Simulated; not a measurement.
# Si2Os2Nd, a composed functional: a self-consistent calculation at fixed positions

Program: an electronic-structure code (development build), plane waves with its own PAW datasets. The cell is a known structure type with other elements put in, at an estimated volume. It was generated, and needn't be a real material.

## Input

Lengths are in Å, energies in eV and positions fractional. Keys for the starting density, mixing and convergence are left out.

```yaml
crystal:
  lattice:
    - [0.0, 4.052807, 0.0]
    - [4.052807, 0.0, 0.0]
    - [2.026403, 2.026403, -5.017311]
  atoms:
    - { symbol: Si, position: [0.375, 0.375, 0.25] }
    - { symbol: Si, position: [0.625, 0.625, 0.75] }
    - { symbol: Os, position: [0.75, 0.25, 0.5] }
    - { symbol: Os, position: [0.25, 0.75, 0.5] }
    - { symbol: Nd, position: [0.0, 0.0, 0.0] }
kpoints:
  mp_grid: { grid: [5, 5, 4], shift: [0.0, 0.0, 0.0] }
magnetization:
  spin_polarized: false
scf:
  occupations: { method: fermi_dirac, width: 0.0373 }
  lower_state_search: "off"
hamiltonian:
  pseudopotentials: { kind: paw }
  xc: { exchange: { b88: 0.62, rpw86: 0.38 }, correlation: vwn5 }
basis:
  ecutwfc: 420
```

## Result

- Free energy: -31805.8915 eV per cell, -6361.1783 eV per atom (its zero depends on the PAW datasets)
- Energy extrapolated to zero smearing: -31805.8597 eV per cell
- Valence electrons: 54
- k-points at the start of the run: 33
- Spin: not polarised

Electrons near each atom are the smooth valence density's integral over a sphere (radii in Å: Si 1.40, Os 1.40, Nd 1.40). The spheres may overlap, only waves up to 11 Å⁻¹ are summed, and the values aren't ionic charges.

| Atom | Electrons |
|---|---|
| Si 1 | 4.22 |
| Si 2 | 4.22 |
| Os 3 | 15.24 |
| Os 4 | 15.24 |
| Nd 5 | 11.64 |

Long-wave Fourier components of the smooth valence density, as its integral over the cell times exp(-iG·r), in electrons:

| h k l | d, Å | Re | Im |
|---|---|---|---|
| 0 0 1 | 5.017 | -15.7 | 0.00 |
| 0 1 0 | 3.758 | 5.80 | 0.00 |
| 0 1 1 | 3.758 | 5.80 | 0.00 |
| 1 0 0 | 3.758 | 5.80 | 0.00 |
| 1 0 1 | 3.758 | 5.80 | 0.00 |
| 1 1 1 | 2.866 | -9.27 | 0.00 |
| 1 -1 0 | 2.866 | -9.27 | 0.00 |
| 0 1 -1 | 2.580 | 6.29 | 0.00 |
| 1 0 2 | 2.580 | 6.29 | 0.00 |
| 0 1 2 | 2.580 | 6.29 | 0.00 |
| 1 0 -1 | 2.580 | 6.29 | 0.00 |
| 0 0 2 | 2.509 | 18.3 | 0.00 |
| 1 -1 1 | 2.489 | 19.5 | 0.00 |
| 1 -1 -1 | 2.489 | 19.5 | 0.00 |

This state isn't known to be the ground state.
